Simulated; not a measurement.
# Pr2O6Co2, r2SCAN: a self-consistent calculation at fixed positions

Program: an electronic-structure code (development build), plane waves with its own PAW datasets. The cell is strained, with displaced atoms. It was generated, and needn't be a real material.

## Input

Lengths are in Å, energies in eV and positions fractional. Keys for the starting density, mixing and convergence are left out.

```yaml
crystal:
  lattice:
    - [7.304637, 0.032722, -0.021317]
    - [0.016361, 3.635509, 0.026829]
    - [-0.010659, 0.026829, 3.859113]
  atoms:
    - { symbol: Pr, position: [0.01171, 0.981797, 0.970346] }
    - { symbol: Pr, position: [0.48433, 0.987225, 0.951647] }
    - { symbol: O, position: [0.260325, 0.42688, 0.007608] }
    - { symbol: O, position: [0.767389, 0.486251, 0.9699] }
    - { symbol: O, position: [0.992806, 0.486493, 0.525589] }
    - { symbol: O, position: [0.492411, 0.52933, 0.528448] }
    - { symbol: O, position: [0.270306, 0.027587, 0.492156] }
    - { symbol: O, position: [0.781542, 0.005457, 0.491736] }
    - { symbol: Co, position: [0.232389, 0.512817, 0.489538] }
    - { symbol: Co, position: [0.742506, 0.505492, 0.514346] }
kpoints:
  mp_grid: { grid: [3, 5, 5], shift: [0.5, 0.0, 0.5] }
magnetization:
  spin_polarized: false
scf:
  occupations: { method: fermi_dirac }
  lower_state_search: standard
hamiltonian:
  pseudopotentials: { kind: paw }
  xc: r2scan
basis:
  ecutwfc: 500
```

## Result

- Free energy: -27576.6723 eV per cell, -2757.6672 eV per atom (its zero depends on the PAW datasets)
- Energy extrapolated to zero smearing: -27576.3350 eV per cell
- Valence electrons: 96
- k-points at the start of the run: 38
- Spin: not polarised

Electrons near each atom are the smooth valence density's integral over a sphere (radii in Å: Pr 1.40, O 0.95, Co 1.39). The spheres may overlap, only waves up to 11 Å⁻¹ are summed, and the values aren't ionic charges.

| Atom | Electrons |
|---|---|
| Pr 1 | 10.39 |
| Pr 2 | 10.44 |
| O 3 | 5.78 |
| O 4 | 5.77 |
| O 5 | 5.86 |
| O 6 | 5.82 |
| O 7 | 5.85 |
| O 8 | 5.80 |
| Co 9 | 18.53 |
| Co 10 | 18.58 |

Long-wave Fourier components of the smooth valence density, as its integral over the cell times exp(-iG·r), in electrons:

| h k l | d, Å | Re | Im |
|---|---|---|---|
| 1 0 0 | 7.304 | 1.70 | -1.88 |
| 0 0 1 | 3.859 | -23.3 | 5.94 |
| 2 0 0 | 3.652 | -22.1 | 1.95 |
| 0 1 0 | 3.635 | -22.4 | -0.23 |
| 1 0 -1 | 3.420 | 2.11 | -0.25 |
| 1 0 1 | 3.404 | -3.66 | -2.03 |
| 1 1 0 | 3.266 | -2.37 | -2.38 |
| 1 -1 0 | 3.243 | 0.80 | -0.76 |
| 0 1 1 | 2.665 | 24.0 | -2.70 |
| 2 0 -1 | 2.660 | 23.7 | -1.26 |
| 2 0 1 | 2.645 | 22.9 | 5.07 |
| 0 1 -1 | 2.627 | 24.3 | -1.73 |
| 2 1 0 | 2.588 | 23.9 | 7.25 |
| 2 -1 0 | 2.565 | 22.2 | 1.51 |

This state isn't known to be the ground state.
